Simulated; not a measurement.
# F6NaBiCs2, PBE0: a self-consistent calculation at fixed positions

Program: an electronic-structure code (development build), plane waves with its own PAW datasets. The cell is strained, with displaced atoms. It was generated, and needn't be a real material.

## Input

Lengths are in Å, energies in eV and positions fractional. Keys for the starting density, mixing and convergence are left out.

```yaml
crystal:
  lattice:
    - [-0.068799, 4.568455, 4.58133]
    - [4.45914, 0.071527, 4.441004]
    - [4.553775, 4.522764, -0.023108]
  atoms:
    - { symbol: F, position: [0.762296, 0.243306, 0.235368] }
    - { symbol: F, position: [0.245407, 0.75987, 0.242006] }
    - { symbol: F, position: [0.244085, 0.751001, 0.767764] }
    - { symbol: F, position: [0.750142, 0.244797, 0.767324] }
    - { symbol: F, position: [0.23566, 0.240534, 0.762167] }
    - { symbol: F, position: [0.756281, 0.760099, 0.245263] }
    - { symbol: Na, position: [0.498894, 0.502388, 0.498627] }
    - { symbol: Bi, position: [0.003524, 0.995027, 0.000642] }
    - { symbol: Cs, position: [0.248396, 0.24385, 0.255528] }
    - { symbol: Cs, position: [0.747454, 0.746966, 0.748673] }
kpoints:
  mp_grid: { grid: [2, 3, 2], shift: [0, 0, 0] }
magnetization:
  spin_polarized: false
scf:
  occupations: { method: fermi_dirac }
hamiltonian:
  pseudopotentials: { kind: paw }
  xc: pbe0
basis:
  ecutwfc: 420
```

## Result

The hybrid ran on the mesh above. Its free energy and density were then corrected to a 4×4×4 mesh, by adding the change that a PBE run showed between the two meshes.

- Free energy: -30092.2621 eV per cell, -3009.2262 eV per atom (its zero depends on the PAW datasets)
- Valence electrons: 84
- k-points at the start of the run: 8
- Spin: not polarised

Electrons near each atom are the smooth valence density's integral over a sphere (radii in Å: F 0.96, Na 1.40, Bi 1.40, Cs 1.40). The spheres may overlap, only waves up to 11 Å⁻¹ are summed, and the values aren't ionic charges.

| Atom | Electrons |
|---|---|
| F 1 | 6.75 |
| F 2 | 6.75 |
| F 3 | 6.76 |
| F 4 | 6.75 |
| F 5 | 6.76 |
| F 6 | 6.75 |
| Na 7 | 8.34 |
| Bi 8 | 12.81 |
| Cs 9 | 6.70 |
| Cs 10 | 6.70 |

Long-wave Fourier components of the smooth valence density, as its integral over the cell times exp(-iG·r), in electrons:

| h k l | d, Å | Re | Im |
|---|---|---|---|
| 1 0 0 | 5.322 | 5.45 | -0.28 |
| 0 0 1 | 5.250 | 6.47 | -0.18 |
| 1 1 1 | 5.216 | 6.28 | 0.04 |
| 0 1 0 | 5.106 | 5.38 | 0.47 |
| 0 1 1 | 4.539 | 20.6 | -0.93 |
| 1 1 0 | 4.519 | 20.6 | -0.74 |
| 1 0 1 | 4.509 | 20.5 | -0.32 |
| 1 0 -1 | 3.262 | 11.0 | 0.08 |
| 2 1 1 | 3.234 | 10.8 | -0.28 |
| 1 1 2 | 3.209 | 10.8 | 0.83 |
| 1 -1 0 | 3.188 | 10.5 | 0.02 |
| 0 1 -1 | 3.151 | 10.3 | 0.32 |
| 1 2 1 | 3.146 | 10.3 | 0.03 |
| 2 1 0 | 2.772 | -0.48 | -0.21 |

This state isn't known to be the ground state.
